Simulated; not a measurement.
# Ag2K3F8, PBE: a self-consistent calculation at fixed positions

Program: an electronic-structure code (development build), plane waves with its own PAW datasets. The cell is a crystal's, with a point defect. It was generated, and needn't be a real material.

## Input

Lengths are in Å, energies in eV and positions fractional. Keys for the starting density, mixing and convergence are left out.

```yaml
crystal:
  lattice:
    - [6.269819, -0.024954, -0.02479]
    - [3.160405, -6.418673, -0.06165]
    - [0.025809, -0.050191, -6.637656]
  atoms:
    - { symbol: Ag, position: [0.497016, 0.003175, 0.495029] }
    - { symbol: Ag, position: [0.001335, 0.999765, 0.993467] }
    - { symbol: K, position: [0.140756, 0.712731, 0.484801] }
    - { symbol: K, position: [0.8619, 0.283976, 0.521651] }
    - { symbol: K, position: [0.643719, 0.714651, 0.020589] }
    - { symbol: F, position: [0.665451, 0.675058, 0.422835] }
    - { symbol: F, position: [0.837943, 0.320992, 0.927118] }
    - { symbol: F, position: [0.339451, 0.32406, 0.573083] }
    - { symbol: F, position: [0.163624, 0.672757, 0.071723] }
    - { symbol: F, position: [0.272875, 0.956408, 0.755375] }
    - { symbol: F, position: [0.208528, 0.063067, 0.252675] }
    - { symbol: F, position: [0.726024, 0.053996, 0.247929] }
    - { symbol: F, position: [0.773956, 0.945668, 0.747747] }
kpoints:
  mp_grid: { grid: [3, 3, 3], shift: [0.5, 0.0, 0.5] }
magnetization:
  spin_polarized: false
scf:
  occupations: { method: fermi_dirac }
  lower_state_search: "off"
hamiltonian:
  pseudopotentials: { kind: paw }
  xc: pbe
basis:
  ecutwfc: 420
```

## Result

- Free energy: -26263.4900 eV per cell, -2020.2685 eV per atom (its zero depends on the PAW datasets)
- Energy extrapolated to zero smearing: -26263.3926 eV per cell
- Valence electrons: 121
- k-points at the start of the run: 14
- Spin: not polarised

Electrons near each atom are the smooth valence density's integral over a sphere (radii in Å: Ag 1.40, K 1.40, F 0.96). The spheres may overlap, only waves up to 11 Å⁻¹ are summed, and the values aren't ionic charges.

| Atom | Electrons |
|---|---|
| Ag 1 | 17.75 |
| Ag 2 | 17.77 |
| K 3 | 7.82 |
| K 4 | 7.82 |
| K 5 | 7.81 |
| F 6 | 6.64 |
| F 7 | 6.62 |
| F 8 | 6.61 |
| F 9 | 6.59 |
| F 10 | 6.62 |
| F 11 | 6.60 |
| F 12 | 6.60 |
| F 13 | 6.61 |

Long-wave Fourier components of the smooth valence density, as its integral over the cell times exp(-iG·r), in electrons:

| h k l | d, Å | Re | Im |
|---|---|---|---|
| 0 0 1 | 6.637 | -7.31 | -0.63 |
| 0 1 0 | 6.405 | 42.1 | 6.03 |
| 1 1 0 | 5.649 | 4.14 | -5.58 |
| 1 0 0 | 5.614 | 5.51 | 5.32 |
| 0 1 1 | 4.644 | 5.67 | 7.52 |
| 0 1 -1 | 4.574 | -2.63 | 6.06 |
| 1 1 1 | 4.331 | 30.7 | -3.97 |
| 1 0 1 | 4.287 | 29.3 | 6.23 |
| 1 0 -1 | 4.286 | 29.7 | 3.86 |
| 1 1 -1 | 4.273 | 29.9 | -6.52 |
| 1 2 0 | 3.542 | -5.97 | -3.31 |
| 1 -1 0 | 3.517 | -3.75 | 2.40 |
| 0 0 2 | 3.318 | 33.4 | 0.63 |
| 0 2 0 | 3.203 | 15.5 | -4.22 |

This state isn't known to be the ground state.
